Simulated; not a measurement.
# YRh3B, HSE06: a self-consistent calculation at fixed positions

Program: an electronic-structure code (development build), plane waves with its own PAW datasets. The cell is strained, with displaced atoms. It was generated, and needn't be a real material.

## Input

Lengths are in Å, energies in eV and positions fractional. Keys for the starting density, mixing and convergence are left out.

```yaml
crystal:
  lattice:
    - [4.149587, 0.007566, 0.02354]
    - [0.007566, 4.090651, -0.064911]
    - [0.02354, -0.064911, 4.118876]
  atoms:
    - { symbol: "Y", position: [0.016604, 0.968019, 0.000607] }
    - { symbol: Rh, position: [0.984216, 0.482906, 0.519708] }
    - { symbol: Rh, position: [0.503943, 0.99514, 0.511249] }
    - { symbol: Rh, position: [0.501156, 0.524546, 0.988824] }
    - { symbol: B, position: [0.477287, 0.470983, 0.450437] }
kpoints:
  mp_grid: { grid: [3, 3, 3], shift: [0, 0, 0] }
magnetization:
  spin_polarized: false
scf:
  occupations: { method: fermi_dirac }
hamiltonian:
  pseudopotentials: { kind: paw }
  xc: hse06
basis:
  ecutwfc: 420
```

## Result

The hybrid ran on the mesh above. Its free energy and density were then corrected to a 4×5×5 mesh, by adding the change that a PBE run showed between the two meshes.

- Free energy: -23225.7039 eV per cell, -4645.1408 eV per atom (its zero depends on the PAW datasets)
- Valence electrons: 65
- k-points at the start of the run: 14
- Spin: not polarised

Electrons near each atom are the smooth valence density's integral over a sphere (radii in Å: Y 1.40, Rh 1.40, B 1.15). The spheres may overlap, only waves up to 11 Å⁻¹ are summed, and the values aren't ionic charges.

| Atom | Electrons |
|---|---|
| Y 1 | 9.04 |
| Rh 2 | 16.60 |
| Rh 3 | 16.65 |
| Rh 4 | 16.69 |
| B 5 | 3.60 |

Long-wave Fourier components of the smooth valence density, as its integral over the cell times exp(-iG·r), in electrons:

| h k l | d, Å | Re | Im |
|---|---|---|---|
| 1 0 0 | 4.149 | -8.13 | 0.70 |
| 0 0 1 | 4.117 | -7.83 | 2.85 |
| 0 1 0 | 4.089 | -7.89 | 2.08 |
| 0 1 -1 | 2.948 | -4.26 | 4.58 |
| 1 0 1 | 2.939 | -4.38 | -1.34 |
| 1 1 0 | 2.918 | -4.17 | -2.97 |
| 1 -1 0 | 2.907 | -4.49 | 0.60 |
| 1 0 -1 | 2.906 | -3.94 | -1.79 |
| 0 1 1 | 2.856 | -4.37 | 2.74 |
| 1 -1 1 | 2.409 | 28.3 | -1.77 |
| 1 1 -1 | 2.397 | 27.9 | 1.84 |
| 1 1 1 | 2.365 | 28.2 | -0.81 |
| 1 -1 -1 | 2.341 | 27.6 | 0.96 |
| 2 0 0 | 2.075 | 24.4 | 0.51 |

This state isn't known to be the ground state.
